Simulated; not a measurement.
# Ag4Gd2, PBE +U: a self-consistent calculation at fixed positions

Program: an electronic-structure code (development build), plane waves with its own PAW datasets. The cell matches entry 1509804 of the Crystallography Open Database, at 0.994 times its volume per atom.

## Input

Lengths are in Å, energies in eV and positions fractional. Keys for the starting density, mixing and convergence are left out.

```yaml
crystal:
  lattice:
    - [0.0, 0.0, 9.33155232]
    - [-3.73481612, 3.73481612, 0.0]
    - [1.86740806, 1.86740806, -4.66577616]
  atoms:
    - { symbol: Ag, position: [0.327, 0.0, 0.0] }
    - { symbol: Ag, position: [0.827, 0.5, 0.0] }
    - { symbol: Ag, position: [0.173, 0.5, 0.0] }
    - { symbol: Ag, position: [0.673, 0.0, 0.0] }
    - { symbol: Gd, position: [0.0, 0.0, 0.0], spin: 7.0 }
    - { symbol: Gd, position: [0.5, 0.5, 0.0], spin: -7.0 }
kpoints:
  mp_grid: { grid: [4, 4, 7], shift: [0.5, 0.0, 0.0] }
magnetization:
  spin_polarized: true
scf:
  occupations: { method: cold, width: 0.0118 }
hamiltonian:
  pseudopotentials: { kind: paw }
  xc: pbe
  hubbard:
    projectors: all-electron-ortho-atomic
    sites: [{ species: Gd, l: f, u: 5.02, j: 0.9 }]
basis:
  ecutwfc: 420
```

## Result

- Free energy: -49028.1590 eV per cell, -8171.3598 eV per atom (its zero depends on the PAW datasets)
- Energy extrapolated to zero smearing: -49028.1589 eV per cell
- Valence electrons: 112
- k-points at the start of the run: 42
- Spin: collinear
- Total spin moment of the cell: about 0.0 μB

Electrons near each atom are the smooth valence density's integral over a sphere (radii in Å: Ag 1.40, Gd 1.40). The spheres may overlap, only waves up to 11 Å⁻¹ are summed, and the values aren't ionic charges. The spin moments are the program's own, from other spheres that don't overlap.

| Atom | Electrons | Spin moment, μB |
|---|---|---|
| Ag 1 | 18.10 | 0.00 |
| Ag 2 | 18.10 | 0.00 |
| Ag 3 | 18.10 | 0.00 |
| Ag 4 | 18.10 | 0.00 |
| Gd 5 | 15.68 | 7.12 |
| Gd 6 | 15.68 | -7.12 |

Long-wave Fourier components of the smooth valence density, as its integral over the cell times exp(-iG·r), in electrons:

| h k l | d, Å | Re | Im |
|---|---|---|---|
| 2 0 -1 | 4.666 | -8.39 | 0.00 |
| 1 1 0 | 3.467 | -2.70 | 0.00 |
| 1 -1 0 | 3.467 | -2.70 | 0.00 |
| 1 1 -1 | 3.467 | -2.70 | 0.00 |
| 1 -1 -1 | 3.467 | -2.70 | 0.00 |
| 0 0 1 | 2.641 | 63.8 | 0.00 |
| 0 2 0 | 2.641 | 63.8 | 0.00 |
| 3 1 -1 | 2.390 | 57.4 | 0.00 |
| 3 -1 -1 | 2.390 | 57.4 | 0.00 |
| 3 1 -2 | 2.390 | 57.4 | 0.00 |
| 3 -1 -2 | 2.390 | 57.4 | 0.00 |
| 4 0 -2 | 2.333 | 1.62 | 0.00 |
| 2 0 0 | 2.298 | -6.48 | 0.00 |
| 2 2 -1 | 2.298 | -6.47 | 0.00 |

This state isn't known to be the ground state.
